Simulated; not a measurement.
# Se4Y4, a composed functional: a self-consistent calculation at fixed positions

Program: an electronic-structure code (development build), plane waves with its own PAW datasets. The cell is strained, with displaced atoms. It was generated, and needn't be a real material.

## Input

Lengths are in Å, energies in eV and positions fractional. Keys for the starting density, mixing and convergence are left out.

```yaml
crystal:
  lattice:
    - [-2.811827, 2.979653, 5.973134]
    - [2.914147, -2.88938, 5.979157]
    - [2.863304, 2.934833, 0.048148]
  atoms:
    - { symbol: Se, position: [0.239622, 0.23596, 0.979946] }
    - { symbol: Se, position: [0.241779, 0.75901, 0.518571] }
    - { symbol: Se, position: [0.74642, 0.260529, 0.529437] }
    - { symbol: Se, position: [0.738842, 0.760466, 0.999333] }
    - { symbol: "Y", position: [0.009743, 0.985088, 0.012551] }
    - { symbol: "Y", position: [0.994876, 0.491909, 0.512733] }
    - { symbol: "Y", position: [0.500828, 0.016851, 0.513976] }
    - { symbol: "Y", position: [0.489965, 0.510576, 0.999183] }
kpoints:
  mp_grid: { grid: [3, 3, 5], shift: [0.0, 0.0, 0.0] }
magnetization:
  spin_polarized: false
scf:
  occupations: { method: fermi_dirac }
  lower_state_search: "off"
hamiltonian:
  pseudopotentials: { kind: paw }
  xc: { exchange: r2scan, correlation: pbesol }
basis:
  ecutwfc: 500
```

## Result

- Free energy: -37418.9179 eV per cell, -4677.3647 eV per atom (its zero depends on the PAW datasets)
- Energy extrapolated to zero smearing: -37418.8456 eV per cell
- Valence electrons: 108
- k-points at the start of the run: 23
- Spin: not polarised

Electrons near each atom are the smooth valence density's integral over a sphere (radii in Å: Se 1.40, Y 1.40). The spheres may overlap, only waves up to 11 Å⁻¹ are summed, and the values aren't ionic charges.

| Atom | Electrons |
|---|---|
| Se 1 | 15.28 |
| Se 2 | 15.29 |
| Se 3 | 15.25 |
| Se 4 | 15.26 |
| Y 5 | 8.86 |
| Y 6 | 8.82 |
| Y 7 | 8.85 |
| Y 8 | 8.83 |

Long-wave Fourier components of the smooth valence density, as its integral over the cell times exp(-iG·r), in electrons:

| h k l | d, Å | Re | Im |
|---|---|---|---|
| 0 1 0 | 6.766 | 2.07 | 0.07 |
| 1 0 0 | 6.754 | 0.35 | -0.79 |
| 1 1 0 | 5.975 | 0.25 | -2.47 |
| 1 -1 0 | 4.098 | -0.10 | -1.85 |
| 0 0 1 | 4.098 | 0.24 | 6.26 |
| 1 2 0 | 3.585 | -4.20 | 3.18 |
| 2 1 0 | 3.580 | -0.88 | -2.28 |
| 1 0 1 | 3.557 | 0.18 | -1.28 |
| 0 1 -1 | 3.517 | -0.44 | 2.38 |
| 0 1 1 | 3.494 | 4.35 | 1.56 |
| 1 0 -1 | 3.453 | -1.00 | -0.34 |
| 1 1 1 | 3.417 | -22.7 | -0.70 |
| 0 2 0 | 3.383 | -23.3 | 2.06 |
| 2 0 0 | 3.377 | -23.2 | -4.62 |

This state isn't known to be the ground state.
